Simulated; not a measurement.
# EuNi2As2, a composed functional: a self-consistent calculation at fixed positions

Program: an electronic-structure code (development build), plane waves with its own PAW datasets. The cell is a known structure type with other elements put in, at an estimated volume. It was generated, and needn't be a real material.

## Input

Lengths are in Å, energies in eV and positions fractional. Keys for the starting density, mixing and convergence are left out.

```yaml
crystal:
  lattice:
    - [0.0, 3.878874, 0.0]
    - [3.878874, 0.0, 0.0]
    - [1.939437, 1.939437, -6.019941]
  atoms:
    - { symbol: Eu, position: [0.0, 0.0, 0.0] }
    - { symbol: Ni, position: [0.25, 0.75, 0.5] }
    - { symbol: Ni, position: [0.75, 0.25, 0.5] }
    - { symbol: As, position: [0.3625, 0.3625, 0.275] }
    - { symbol: As, position: [0.6375, 0.6375, 0.725] }
kpoints:
  mp_grid: { grid: [5, 5, 3], shift: [0.5, 0.5, 0.0] }
magnetization:
  spin_polarized: false
scf:
  occupations: { method: fermi_dirac, width: 0.034 }
  lower_state_search: "off"
hamiltonian:
  pseudopotentials: { kind: paw }
  xc: { exchange: rpbe, correlation: pbe }
basis:
  ecutwfc: 420
```

## Result

- Free energy: -30187.1197 eV per cell, -6037.4239 eV per atom (its zero depends on the PAW datasets)
- Energy extrapolated to zero smearing: -30187.0714 eV per cell
- Valence electrons: 83
- k-points at the start of the run: 24
- Spin: not polarised

Electrons near each atom are the smooth valence density's integral over a sphere (radii in Å: Eu 1.40, Ni 1.38, As 1.40). The spheres may overlap, only waves up to 11 Å⁻¹ are summed, and the values aren't ionic charges.

| Atom | Electrons |
|---|---|
| Eu 1 | 14.69 |
| Ni 2 | 17.83 |
| Ni 3 | 17.83 |
| As 4 | 14.26 |
| As 5 | 14.26 |

Long-wave Fourier components of the smooth valence density, as its integral over the cell times exp(-iG·r), in electrons:

| h k l | d, Å | Re | Im |
|---|---|---|---|
| 0 0 1 | 6.020 | -23.2 | 0.00 |
| 0 1 0 | 3.692 | -3.43 | 0.00 |
| 0 1 1 | 3.692 | -3.44 | 0.00 |
| 1 0 0 | 3.692 | -3.43 | 0.00 |
| 1 0 1 | 3.692 | -3.44 | 0.00 |
| 0 0 2 | 3.010 | 17.7 | 0.00 |
| 0 1 2 | 2.789 | 25.2 | 0.00 |
| 0 1 -1 | 2.789 | 25.2 | 0.00 |
| 1 0 2 | 2.789 | 25.2 | 0.00 |
| 1 0 -1 | 2.789 | 25.2 | 0.00 |
| 1 1 1 | 2.743 | 1.67 | 0.00 |
| 1 -1 0 | 2.743 | 1.68 | 0.00 |
| 1 1 0 | 2.496 | 29.9 | 0.00 |
| 1 1 2 | 2.496 | 29.9 | 0.00 |

A later search on this cell and these settings reached a state 13 meV per atom lower, so the state above isn't the ground state.
